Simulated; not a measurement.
# Se8Y4K2Fe2, PBE: a self-consistent calculation at fixed positions

Program: an electronic-structure code (development build), plane waves with its own PAW datasets. The cell is a known structure type with other elements put in, then strained and with its atoms displaced. It was generated, and needn't be a real material.

## Input

Lengths are in Å, energies in eV and positions fractional. Keys for the starting density, mixing and convergence are left out.

```yaml
crystal:
  lattice:
    - [3.920512, 0.035813, 0.153665]
    - [1.89972, -6.958785, 0.188597]
    - [-0.532058, 0.228939, -14.068037]
  atoms:
    - { symbol: Se, position: [0.25695, 0.47029, 0.390177] }
    - { symbol: Se, position: [0.736396, 0.526655, 0.889183] }
    - { symbol: Se, position: [0.733627, 0.523021, 0.610878] }
    - { symbol: Se, position: [0.266785, 0.470691, 0.107931] }
    - { symbol: "Y", position: [0.353077, 0.267544, 0.935851] }
    - { symbol: "Y", position: [0.636878, 0.727796, 0.439581] }
    - { symbol: "Y", position: [0.636431, 0.737541, 0.066448] }
    - { symbol: "Y", position: [0.362429, 0.269668, 0.560609] }
    - { symbol: Se, position: [0.998143, 0.994942, 0.996267] }
    - { symbol: Se, position: [0.993899, 0.001246, 0.501899] }
    - { symbol: K, position: [0.103854, 0.782462, 0.753117] }
    - { symbol: K, position: [0.89305, 0.221311, 0.253288] }
    - { symbol: Se, position: [0.440467, 0.132505, 0.752029] }
    - { symbol: Se, position: [0.572464, 0.860588, 0.251193] }
    - { symbol: Fe, position: [0.841656, 0.316027, 0.74691] }
    - { symbol: Fe, position: [0.152299, 0.674377, 0.252721] }
kpoints:
  mp_grid: { grid: [5, 3, 2], shift: [0.0, 0.0, 0.5] }
magnetization:
  spin_polarized: false
scf:
  occupations: { method: fermi_dirac }
  lower_state_search: "off"
hamiltonian:
  pseudopotentials: { kind: paw }
  xc: pbe
basis:
  ecutwfc: 420
```

## Result

- Free energy: -71204.2443 eV per cell, -4450.2653 eV per atom (its zero depends on the PAW datasets)
- Energy extrapolated to zero smearing: -71204.0221 eV per cell
- Valence electrons: 222
- k-points at the start of the run: 15
- Spin: not polarised

Electrons near each atom are the smooth valence density's integral over a sphere (radii in Å: Se 1.40, Y 1.40, K 1.40, Fe 1.40). The spheres may overlap, only waves up to 11 Å⁻¹ are summed, and the values aren't ionic charges.

| Atom | Electrons |
|---|---|
| Se 1 | 15.25 |
| Se 2 | 15.23 |
| Se 3 | 15.25 |
| Se 4 | 15.23 |
| Y 5 | 8.94 |
| Y 6 | 8.92 |
| Y 7 | 8.92 |
| Y 8 | 8.95 |
| Se 9 | 15.14 |
| Se 10 | 15.17 |
| K 11 | 7.87 |
| K 12 | 7.86 |
| Se 13 | 15.28 |
| Se 14 | 15.28 |
| Fe 15 | 15.78 |
| Fe 16 | 15.77 |

Long-wave Fourier components of the smooth valence density, as its integral over the cell times exp(-iG·r), in electrons:

| h k l | d, Å | Re | Im |
|---|---|---|---|
| 0 0 1 | 14.031 | -0.62 | 0.73 |
| 0 0 2 | 7.015 | -8.18 | 1.37 |
| 0 1 0 | 6.973 | -23.3 | -0.49 |
| 0 1 -1 | 6.329 | -40.1 | -0.61 |
| 0 1 1 | 6.163 | 41.5 | 2.49 |
| 0 1 -2 | 5.030 | 6.41 | -0.64 |
| 0 1 2 | 4.865 | 5.62 | 0.42 |
| 0 0 3 | 4.677 | 0.45 | 0.87 |
| 0 1 -3 | 3.946 | 12.1 | -0.57 |
| 0 1 3 | 3.825 | -14.1 | 0.05 |
| 1 0 0 | 3.785 | 5.24 | 1.58 |
| 1 1 0 | 3.747 | 2.25 | 1.61 |
| 1 0 -1 | 3.717 | 27.0 | -0.46 |
| 1 1 -1 | 3.697 | -28.2 | -1.86 |

This state isn't known to be the ground state.
